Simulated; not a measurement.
# PtBa2Cl6, a composed functional: a self-consistent calculation at fixed positions

Program: an electronic-structure code (development build), plane waves with its own PAW datasets. The cell is a known structure type with other elements put in, then strained and with its atoms displaced. It was generated, and needn't be a real material.

## Input

Lengths are in Å, energies in eV and positions fractional. Keys for the starting density, mixing and convergence are left out.

```yaml
crystal:
  lattice:
    - [0.037108, 5.114564, 4.731825]
    - [4.997991, -0.013936, 4.78287]
    - [5.084935, 5.252552, -0.10088]
  atoms:
    - { symbol: Pt, position: [0.995352, 0.002052, 7.9e-05] }
    - { symbol: Ba, position: [0.237539, 0.252804, 0.260171] }
    - { symbol: Ba, position: [0.741866, 0.763557, 0.740532] }
    - { symbol: Cl, position: [0.770733, 0.224695, 0.233173] }
    - { symbol: Cl, position: [0.233353, 0.766392, 0.228378] }
    - { symbol: Cl, position: [0.230932, 0.778319, 0.788685] }
    - { symbol: Cl, position: [0.768627, 0.224804, 0.770221] }
    - { symbol: Cl, position: [0.221992, 0.236106, 0.785726] }
    - { symbol: Cl, position: [0.772624, 0.766994, 0.222805] }
kpoints:
  mp_grid: { grid: [3, 3, 3], shift: [0.0, 0.5, 0.5] }
magnetization:
  spin_polarized: false
scf:
  occupations: { method: fermi_dirac }
  lower_state_search: "off"
hamiltonian:
  pseudopotentials: { kind: paw }
  xc: { exchange: { rpw86: 0.77, rpbe: 0.23 }, correlation: lda }
basis:
  ecutwfc: 420
```

## Result

- Free energy: -31471.1222 eV per cell, -3496.7914 eV per atom (its zero depends on the PAW datasets)
- Energy extrapolated to zero smearing: -31471.0700 eV per cell
- Valence electrons: 80
- k-points at the start of the run: 14
- Spin: not polarised

Electrons near each atom are the smooth valence density's integral over a sphere (radii in Å: Pt 1.40, Ba 1.40, Cl 1.28). The spheres may overlap, only waves up to 11 Å⁻¹ are summed, and the values aren't ionic charges.

| Atom | Electrons |
|---|---|
| Pt 1 | 17.64 |
| Ba 2 | 7.24 |
| Ba 3 | 7.25 |
| Cl 4 | 6.36 |
| Cl 5 | 6.34 |
| Cl 6 | 6.45 |
| Cl 7 | 6.35 |
| Cl 8 | 6.41 |
| Cl 9 | 6.42 |

Long-wave Fourier components of the smooth valence density, as its integral over the cell times exp(-iG·r), in electrons:

| h k l | d, Å | Re | Im |
|---|---|---|---|
| 0 0 1 | 5.897 | 20.5 | -0.22 |
| 0 1 0 | 5.766 | 20.4 | -0.21 |
| 1 1 1 | 5.738 | 20.0 | 0.03 |
| 1 0 0 | 5.689 | 20.0 | 0.47 |
| 1 0 1 | 5.188 | 13.7 | -1.32 |
| 0 1 1 | 5.022 | 14.2 | 1.25 |
| 1 1 0 | 4.806 | 13.8 | 0.08 |
| 1 1 2 | 3.652 | 13.6 | 0.86 |
| 0 1 -1 | 3.580 | 13.1 | -0.42 |
| 1 -1 0 | 3.565 | 13.0 | 2.08 |
| 1 0 -1 | 3.489 | 13.3 | -0.01 |
| 2 1 1 | 3.474 | 12.5 | 0.31 |
| 1 2 1 | 3.455 | 13.0 | 1.13 |
| 1 0 2 | 3.147 | 12.8 | 0.05 |

This state isn't known to be the ground state.
